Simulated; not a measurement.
# Si2Ir2Nd, PBE: a self-consistent calculation at fixed positions

Program: an electronic-structure code (development build), plane waves with its own PAW datasets. The cell matches entry 1539467 of the Crystallography Open Database, at 0.996 times its volume per atom.

## Input

Lengths are in Å, energies in eV and positions fractional. Keys for the starting density, mixing and convergence are left out.

```yaml
crystal:
  lattice:
    - [0.0, 4.072384, 0.0]
    - [4.072384, 0.0, 0.0]
    - [2.036192, 2.036192, -5.041547]
  atoms:
    - { symbol: Si, position: [0.375, 0.375, 0.25] }
    - { symbol: Si, position: [0.625, 0.625, 0.75] }
    - { symbol: Ir, position: [0.75, 0.25, 0.5] }
    - { symbol: Ir, position: [0.25, 0.75, 0.5] }
    - { symbol: Nd, position: [0.0, 0.0, 0.0] }
kpoints:
  mp_grid: { grid: [5, 5, 4], shift: [0.5, 0.5, 0.5] }
magnetization:
  spin_polarized: false
scf:
  occupations: { method: fermi_dirac }
  lower_state_search: "off"
hamiltonian:
  pseudopotentials: { kind: paw }
  xc: pbe
basis:
  ecutwfc: 420
```

## Result

- Free energy: -32476.9361 eV per cell, -6495.3872 eV per atom (its zero depends on the PAW datasets)
- Energy extrapolated to zero smearing: -32476.6533 eV per cell
- Valence electrons: 56
- k-points at the start of the run: 30
- Spin: not polarised

Electrons near each atom are the smooth valence density's integral over a sphere (radii in Å: Si 1.40, Ir 1.40, Nd 1.40). The spheres may overlap, only waves up to 11 Å⁻¹ are summed, and the values aren't ionic charges.

| Atom | Electrons |
|---|---|
| Si 1 | 4.05 |
| Si 2 | 4.05 |
| Ir 3 | 16.28 |
| Ir 4 | 16.28 |
| Nd 5 | 11.57 |

Long-wave Fourier components of the smooth valence density, as its integral over the cell times exp(-iG·r), in electrons:

| h k l | d, Å | Re | Im |
|---|---|---|---|
| 0 0 1 | 5.042 | -17.5 | 0.00 |
| 0 1 0 | 3.776 | 5.85 | 0.00 |
| 0 1 1 | 3.776 | 5.85 | 0.00 |
| 1 0 0 | 3.776 | 5.85 | 0.00 |
| 1 0 1 | 3.776 | 5.85 | 0.00 |
| 1 1 1 | 2.880 | -11.1 | 0.00 |
| 1 -1 0 | 2.880 | -11.1 | 0.00 |
| 0 1 2 | 2.592 | 6.21 | 0.00 |
| 0 1 -1 | 2.592 | 6.21 | 0.00 |
| 1 0 2 | 2.592 | 6.21 | 0.00 |
| 1 0 -1 | 2.592 | 6.21 | 0.00 |
| 0 0 2 | 2.521 | 20.0 | 0.00 |
| 1 1 0 | 2.501 | 21.0 | 0.00 |
| 1 1 2 | 2.501 | 21.0 | 0.00 |

This state isn't known to be the ground state.
